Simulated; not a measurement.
# Ta2S4, PBE: a self-consistent calculation at fixed positions

Program: an electronic-structure code (development build), plane waves with its own PAW datasets. The cell is a known structure type with other elements put in, then strained and with its atoms displaced. It was generated, and needn't be a real material.

## Input

Lengths are in Å, energies in eV and positions fractional. Keys for the starting density, mixing and convergence are left out.

```yaml
crystal:
  lattice:
    - [3.274592, -0.02368, 0.003059]
    - [-1.657804, 2.856076, 0.026209]
    - [0.011336, 0.118687, 12.030041]
  atoms:
    - { symbol: Ta, position: [0.0542, 0.017075, 0.243498] }
    - { symbol: Ta, position: [0.01026, 0.003786, 0.749405] }
    - { symbol: S, position: [0.363356, 0.679243, 0.121995] }
    - { symbol: S, position: [0.623649, 0.271885, 0.633102] }
    - { symbol: S, position: [0.340113, 0.6707, 0.379965] }
    - { symbol: S, position: [0.630014, 0.297965, 0.892005] }
kpoints:
  mp_grid: { grid: [6, 6, 2], shift: [0.0, 0.0, 0.0] }
magnetization:
  spin_polarized: false
scf:
  occupations: { method: fermi_dirac }
  lower_state_search: "off"
hamiltonian:
  pseudopotentials: { kind: paw }
  xc: pbe
basis:
  ecutwfc: 420
```

## Result

- Free energy: -23478.2550 eV per cell, -3913.0425 eV per atom (its zero depends on the PAW datasets)
- Energy extrapolated to zero smearing: -23478.1904 eV per cell
- Valence electrons: 50
- k-points at the start of the run: 40
- Spin: not polarised

Electrons near each atom are the smooth valence density's integral over a sphere (radii in Å: Ta 1.40, S 1.32). The spheres may overlap, only waves up to 11 Å⁻¹ are summed, and the values aren't ionic charges.

| Atom | Electrons |
|---|---|
| Ta 1 | 11.46 |
| Ta 2 | 11.51 |
| S 3 | 5.61 |
| S 4 | 5.71 |
| S 5 | 5.43 |
| S 6 | 5.37 |

Long-wave Fourier components of the smooth valence density, as its integral over the cell times exp(-iG·r), in electrons:

| h k l | d, Å | Re | Im |
|---|---|---|---|
| 0 0 1 | 12.028 | 1.03 | -0.04 |
| 0 0 2 | 6.014 | -20.3 | -0.98 |
| 0 0 3 | 4.009 | 0.28 | -0.20 |
| 0 0 4 | 3.007 | 2.83 | 2.97 |
| 1 -1 0 | 2.856 | 7.40 | -1.39 |
| 0 1 0 | 2.844 | 9.03 | -1.20 |
| 1 0 0 | 2.820 | 5.68 | -2.86 |
| 1 -1 -1 | 2.783 | -3.96 | -0.16 |
| 0 1 1 | 2.780 | 5.40 | 0.66 |
| 1 -1 1 | 2.773 | 4.73 | -0.47 |
| 0 1 -1 | 2.755 | -5.36 | -0.98 |
| 1 0 1 | 2.753 | -6.36 | 0.31 |
| 1 0 -1 | 2.739 | 6.13 | 0.29 |
| 0 1 2 | 2.591 | -11.0 | -0.18 |

This state isn't known to be the ground state.
